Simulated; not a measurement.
# Sb4Se4Ru4, r2SCAN: a self-consistent calculation at fixed positions

Program: an electronic-structure code (development build), plane waves with its own PAW datasets. The cell is a known structure type with other elements put in, then strained and with its atoms displaced. It was generated, and needn't be a real material.

## Input

Lengths are in Å, energies in eV and positions fractional. Keys for the starting density, mixing and convergence are left out.

```yaml
crystal:
  lattice:
    - [6.161238, -0.184527, 0.054767]
    - [-0.184527, 6.14815, -0.040241]
    - [0.054767, -0.040241, 6.188843]
  atoms:
    - { symbol: Sb, position: [0.408703, 0.350538, 0.358303] }
    - { symbol: Sb, position: [0.106907, 0.580811, 0.918356] }
    - { symbol: Sb, position: [0.884196, 0.106268, 0.608227] }
    - { symbol: Sb, position: [0.607414, 0.893684, 0.085768] }
    - { symbol: Se, position: [0.592187, 0.578555, 0.591257] }
    - { symbol: Se, position: [0.893173, 0.359392, 0.096598] }
    - { symbol: Se, position: [0.143752, 0.898896, 0.369785] }
    - { symbol: Se, position: [0.371729, 0.113192, 0.894688] }
    - { symbol: Ru, position: [0.99254, 0.961659, 0.03585] }
    - { symbol: Ru, position: [0.485047, 0.988911, 0.494063] }
    - { symbol: Ru, position: [0.504654, 0.513713, 0.996031] }
    - { symbol: Ru, position: [0.973953, 0.496999, 0.516629] }
kpoints:
  mp_grid: { grid: [3, 3, 3], shift: [0.5, 0.0, 0.5] }
magnetization:
  spin_polarized: false
scf:
  occupations: { method: cold, width: 0.0123 }
  lower_state_search: "off"
hamiltonian:
  pseudopotentials: { kind: paw }
  xc: r2scan
basis:
  ecutwfc: 500
```

## Result

- Free energy: -71469.2486 eV per cell, -5955.7707 eV per atom (its zero depends on the PAW datasets)
- Energy extrapolated to zero smearing: -71469.2487 eV per cell
- Valence electrons: 188
- k-points at the start of the run: 14
- Spin: not polarised

Electrons near each atom are the smooth valence density's integral over a sphere (radii in Å: Sb 1.40, Se 1.40, Ru 1.40). The spheres may overlap, only waves up to 11 Å⁻¹ are summed, and the values aren't ionic charges.

| Atom | Electrons |
|---|---|
| Sb 1 | 13.50 |
| Sb 2 | 13.62 |
| Sb 3 | 13.24 |
| Sb 4 | 13.54 |
| Se 5 | 15.38 |
| Se 6 | 15.50 |
| Se 7 | 15.46 |
| Se 8 | 15.27 |
| Ru 9 | 15.49 |
| Ru 10 | 15.45 |
| Ru 11 | 15.43 |
| Ru 12 | 15.17 |

Long-wave Fourier components of the smooth valence density, as its integral over the cell times exp(-iG·r), in electrons:

| h k l | d, Å | Re | Im |
|---|---|---|---|
| 0 0 1 | 6.188 | 5.15 | -6.11 |
| 1 0 0 | 6.152 | -3.17 | -1.19 |
| 0 1 0 | 6.139 | 1.61 | -3.97 |
| 1 -1 0 | 4.482 | -1.36 | -8.22 |
| 1 0 1 | 4.401 | 0.87 | -4.64 |
| 0 1 -1 | 4.385 | -1.61 | 6.57 |
| 0 1 1 | 4.332 | -0.21 | -6.59 |
| 1 0 -1 | 4.326 | 7.75 | 1.15 |
| 1 1 0 | 4.221 | 1.70 | -8.85 |
| 1 -1 1 | 3.667 | 1.27 | 6.22 |
| 1 -1 -1 | 3.593 | 10.1 | 6.93 |
| 1 1 1 | 3.493 | 1.83 | 0.99 |
| 1 1 -1 | 3.482 | -0.19 | 13.4 |
| 0 0 2 | 3.094 | 58.0 | -4.18 |

This state isn't known to be the ground state.
